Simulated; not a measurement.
# O8Be4Si4, r2SCAN: a self-consistent calculation at fixed positions

Program: an electronic-structure code (development build), plane waves with its own PAW datasets. The cell is a known structure type with other elements put in, at an estimated volume. It was generated, and needn't be a real material.

## Input

Lengths are in Å, energies in eV and positions fractional. Keys for the starting density, mixing and convergence are left out.

```yaml
crystal:
  lattice:
    - [4.951479, 0.0, 0.0]
    - [0.0, 5.71753, 0.0]
    - [0.0, 0.0, 4.650033]
  atoms:
    - { symbol: O, position: [0.083, 0.125, 0.376] }
    - { symbol: O, position: [0.917, 0.875, 0.876] }
    - { symbol: O, position: [0.417, 0.625, 0.876] }
    - { symbol: O, position: [0.583, 0.375, 0.376] }
    - { symbol: Be, position: [0.083, 0.625, 0.0] }
    - { symbol: Be, position: [0.917, 0.375, 0.5] }
    - { symbol: Be, position: [0.417, 0.125, 0.5] }
    - { symbol: Be, position: [0.583, 0.875, 0.0] }
    - { symbol: O, position: [0.083, 0.625, 0.376] }
    - { symbol: O, position: [0.917, 0.375, 0.876] }
    - { symbol: O, position: [0.417, 0.125, 0.876] }
    - { symbol: O, position: [0.583, 0.875, 0.376] }
    - { symbol: Si, position: [0.083, 0.125, 0.0] }
    - { symbol: Si, position: [0.917, 0.875, 0.5] }
    - { symbol: Si, position: [0.417, 0.625, 0.5] }
    - { symbol: Si, position: [0.583, 0.375, 0.0] }
kpoints:
  mp_grid: { grid: [4, 3, 4], shift: [0.0, 0.0, 0.0] }
magnetization:
  spin_polarized: false
scf:
  occupations: { method: tetrahedron }
  lower_state_search: "off"
hamiltonian:
  pseudopotentials: { kind: paw }
  xc: r2scan
basis:
  ecutwfc: 500
```

## Result

- Free energy: -7469.9956 eV per cell, -466.8747 eV per atom (its zero depends on the PAW datasets)
- Valence electrons: 72
- k-points at the start of the run: 18
- Spin: not polarised

Electrons near each atom are the smooth valence density's integral over a sphere (radii in Å: O 0.95, Be 1.31, Si 1.40). The spheres may overlap, only waves up to 11 Å⁻¹ are summed, and the values aren't ionic charges.

| Atom | Electrons |
|---|---|
| O 1 | 5.97 |
| O 2 | 5.97 |
| O 3 | 5.97 |
| O 4 | 5.97 |
| Be 5 | 3.30 |
| Be 6 | 3.30 |
| Be 7 | 3.30 |
| Be 8 | 3.30 |
| O 9 | 5.97 |
| O 10 | 5.97 |
| O 11 | 5.97 |
| O 12 | 5.97 |
| Si 13 | 5.77 |
| Si 14 | 5.77 |
| Si 15 | 5.77 |
| Si 16 | 5.77 |

Long-wave Fourier components of the smooth valence density, as its integral over the cell times exp(-iG·r), in electrons:

| h k l | d, Å | Re | Im |
|---|---|---|---|
| 1 1 0 | 3.743 | 2.02 | 0.00 |
| 1 -1 0 | 3.743 | 2.02 | 0.00 |
| 0 1 1 | 3.608 | -0.16 | -2.34 |
| 0 1 -1 | 3.608 | 0.16 | -2.34 |
| 1 1 1 | 2.916 | 0.13 | -0.44 |
| 1 1 -1 | 2.916 | -0.13 | -0.44 |
| 1 -1 1 | 2.916 | 0.13 | -0.44 |
| 1 -1 -1 | 2.916 | -0.13 | -0.44 |
| 0 2 0 | 2.859 | -0.03 | 0.00 |
| 1 2 0 | 2.476 | -16.5 | 0.00 |
| 1 -2 0 | 2.476 | 16.5 | 0.00 |
| 2 0 0 | 2.476 | 16.6 | 0.00 |
| 0 0 2 | 2.325 | 2.65 | 28.5 |
| 2 1 0 | 2.272 | -0.28 | 0.00 |

This state isn't known to be the ground state.
